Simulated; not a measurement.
# Ce2, PBE: a self-consistent calculation at fixed positions

Program: an electronic-structure code (development build), plane waves with its own PAW datasets. The cell matches entry 1533274 of the Crystallography Open Database, at 1.000 times its volume per atom.

## Input

Lengths are in Å, energies in eV and positions fractional. Keys for the starting density, mixing and convergence are left out.

```yaml
crystal:
  lattice:
    - [1.547, 3.0035, 0.0]
    - [1.547, -3.0035, 0.0]
    - [0.0, 0.0, -5.246]
  atoms:
    - { symbol: Ce, position: [0.105, 0.895, 0.75] }
    - { symbol: Ce, position: [0.895, 0.105, 0.25] }
kpoints:
  mp_grid: { grid: [6, 6, 4], shift: [0.0, 0.0, 0.0] }
magnetization:
  spin_polarized: false
scf:
  occupations: { method: fermi_dirac }
  lower_state_search: "off"
hamiltonian:
  pseudopotentials: { kind: paw }
  xc: pbe
basis:
  ecutwfc: 420
```

## Result

- Free energy: -13151.1746 eV per cell, -6575.5873 eV per atom (its zero depends on the PAW datasets)
- Energy extrapolated to zero smearing: -13151.0795 eV per cell
- Valence electrons: 24
- k-points at the start of the run: 39
- Spin: not polarised

Electrons near each atom are the smooth valence density's integral over a sphere (radii in Å: Ce 1.40). The spheres may overlap, only waves up to 11 Å⁻¹ are summed, and the values aren't ionic charges.

| Atom | Electrons |
|---|---|
| Ce 1 | 9.75 |
| Ce 2 | 9.75 |

Long-wave Fourier components of the smooth valence density, as its integral over the cell times exp(-iG·r), in electrons:

| h k l | d, Å | Re | Im |
|---|---|---|---|
| 1 -1 0 | 3.003 | 2.33 | 0.00 |
| 0 1 0 | 2.751 | 6.14 | 0.00 |
| 1 0 0 | 2.751 | 6.14 | 0.00 |
| 0 0 2 | 2.623 | -6.90 | 0.00 |
| 1 -1 1 | 2.607 | 6.57 | 0.00 |
| 1 -1 -1 | 2.607 | -6.57 | 0.00 |
| 0 1 1 | 2.436 | -3.52 | 0.00 |
| 0 1 -1 | 2.436 | 3.52 | 0.00 |
| 1 0 1 | 2.436 | 3.52 | 0.00 |
| 1 0 -1 | 2.436 | -3.52 | 0.00 |
| 1 -1 2 | 1.976 | -0.65 | 0.00 |
| 1 -1 -2 | 1.976 | -0.65 | 0.00 |
| 0 1 2 | 1.898 | -1.75 | 0.00 |
| 0 1 -2 | 1.898 | -1.75 | 0.00 |

This state isn't known to be the ground state.
